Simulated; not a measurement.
# La2N2Ge6, PBE: a self-consistent calculation at fixed positions

Program: an electronic-structure code (development build), plane waves with its own PAW datasets. The cell is a known structure type with other elements put in, at an estimated volume. It was generated, and needn't be a real material.

## Input

Lengths are in Å, energies in eV and positions fractional. Keys for the starting density, mixing and convergence are left out.

```yaml
crystal:
  lattice:
    - [6.012712, 0.0, 0.0]
    - [-3.006356, 5.207165, 0.0]
    - [0.0, 0.0, 5.594462]
  atoms:
    - { symbol: La, position: [0.3333, 0.6667, 0.75] }
    - { symbol: La, position: [0.6666, 0.3333, 0.25] }
    - { symbol: "N", position: [0.0, 0.0, 0.0] }
    - { symbol: "N", position: [0.0, 0.0, 0.5] }
    - { symbol: Ge, position: [0.19308, 0.3862, 0.25] }
    - { symbol: Ge, position: [0.80688, 0.19308, 0.75] }
    - { symbol: Ge, position: [0.6138, 0.80688, 0.25] }
    - { symbol: Ge, position: [0.80692, 0.6138, 0.75] }
    - { symbol: Ge, position: [0.19312, 0.80692, 0.25] }
    - { symbol: Ge, position: [0.3862, 0.19312, 0.75] }
kpoints:
  mp_grid: { grid: [4, 4, 3], shift: [0.0, 0.0, 0.0] }
magnetization:
  spin_polarized: false
scf:
  occupations: { method: methfessel_paxton, width: 0.1501 }
  lower_state_search: "off"
hamiltonian:
  pseudopotentials: { kind: paw }
  xc: pbe
basis:
  ecutwfc: 420
```

## Result

- Free energy: -39032.9171 eV per cell, -3903.2917 eV per atom (its zero depends on the PAW datasets)
- Energy extrapolated to zero smearing: -39032.9205 eV per cell
- Valence electrons: 116
- k-points at the start of the run: 20
- Spin: not polarised

Electrons near each atom are the smooth valence density's integral over a sphere (radii in Å: La 1.40, N 1.02, Ge 1.40). The spheres may overlap, only waves up to 11 Å⁻¹ are summed, and the values aren't ionic charges.

| Atom | Electrons |
|---|---|
| La 1 | 8.45 |
| La 2 | 8.45 |
| N 3 | 4.42 |
| N 4 | 4.42 |
| Ge 5 | 13.03 |
| Ge 6 | 13.03 |
| Ge 7 | 13.03 |
| Ge 8 | 13.03 |
| Ge 9 | 13.03 |
| Ge 10 | 13.03 |

Long-wave Fourier components of the smooth valence density, as its integral over the cell times exp(-iG·r), in electrons:

| h k l | d, Å | Re | Im |
|---|---|---|---|
| 0 1 0 | 5.207 | -0.13 | 0.00 |
| 1 0 0 | 5.207 | -0.14 | 0.00 |
| 1 -1 0 | 5.207 | -0.14 | 0.00 |
| 0 1 1 | 3.812 | 16.7 | 0.00 |
| 0 1 -1 | 3.812 | -16.7 | 0.00 |
| 1 0 1 | 3.812 | -16.7 | 0.00 |
| 1 0 -1 | 3.812 | 16.7 | 0.00 |
| 1 -1 1 | 3.812 | 16.7 | 0.00 |
| 1 -1 -1 | 3.812 | -16.7 | 0.00 |
| 1 1 0 | 3.006 | 0.10 | 0.00 |
| 1 -2 0 | 3.006 | 0.10 | 0.00 |
| 2 -1 0 | 3.006 | 0.10 | 0.01 |
| 0 0 2 | 2.797 | -56.3 | 0.00 |
| 0 2 0 | 2.604 | -21.0 | 0.00 |

This state isn't known to be the ground state.
